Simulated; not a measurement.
# B2, r2SCAN: a self-consistent calculation at fixed positions

Program: an electronic-structure code (development build), plane waves with its own PAW datasets. The system is an isolated atom, molecule or cluster in a periodic box.

## Input

Lengths are in Å, energies in eV and positions fractional. Keys for the starting density, mixing and convergence are left out.

```yaml
crystal:
  lattice:
    - [9.044076, 0.0, 0.0]
    - [0.0, 8.378719, 0.0]
    - [0.0, 0.0, 8.208307]
  atoms:
    - { symbol: B, position: [0.577721684, 0.48447247, 0.493305394], spin: 1.0 }
    - { symbol: B, position: [0.422278316, 0.51552753, 0.506694606], spin: 1.0 }
kpoints:
  mp_grid: { grid: [1, 1, 1], shift: [0.0, 0.0, 0.0] }
magnetization:
  spin_polarized: true
scf:
  occupations: { method: gaussian, width: 0.0241 }
hamiltonian:
  pseudopotentials: { kind: paw }
  xc: r2scan
basis:
  ecutwfc: 500
```

## Result

- Free energy: -304.2681 eV per cell, -152.1341 eV per atom (its zero depends on the PAW datasets)
- Energy extrapolated to zero smearing: -304.2681 eV per cell
- Valence electrons: 6
- k-points at the start of the run: 1
- Spin: collinear
- Total spin moment of the cell: about 4.0 μB

Electrons near each atom are the smooth valence density's integral over a sphere (radii in Å: B 1.15). The spheres may overlap, only waves up to 11 Å⁻¹ are summed, and the values aren't ionic charges. The spin moments are the program's own, from other spheres that don't overlap.

| Atom | Electrons | Spin moment, μB |
|---|---|---|
| B 1 | 2.64 | 0.43 |
| B 2 | 2.64 | 0.43 |

Long-wave Fourier components of the smooth valence density, as its integral over the cell times exp(-iG·r), in electrons:

| h k l | d, Å | Re | Im |
|---|---|---|---|
| 1 0 0 | 9.044 | -4.79 | 0.00 |
| 0 1 0 | 8.379 | -5.32 | 0.00 |
| 0 0 1 | 8.208 | -5.31 | 0.00 |
| 1 1 0 | 6.146 | 4.48 | 0.00 |
| 1 -1 0 | 6.146 | 4.05 | 0.00 |
| 1 0 1 | 6.078 | 4.35 | 0.00 |
| 1 0 -1 | 6.078 | 4.17 | 0.00 |
| 0 1 1 | 5.864 | 4.71 | 0.00 |
| 0 1 -1 | 5.864 | 4.75 | 0.00 |
| 1 1 1 | 4.920 | -4.07 | 0.00 |
| 1 1 -1 | 4.920 | -3.93 | 0.00 |
| 1 -1 1 | 4.920 | -3.71 | 0.00 |
| 1 -1 -1 | 4.920 | -3.52 | 0.00 |
| 2 0 0 | 4.522 | 2.38 | 0.00 |

This state isn't known to be the ground state.
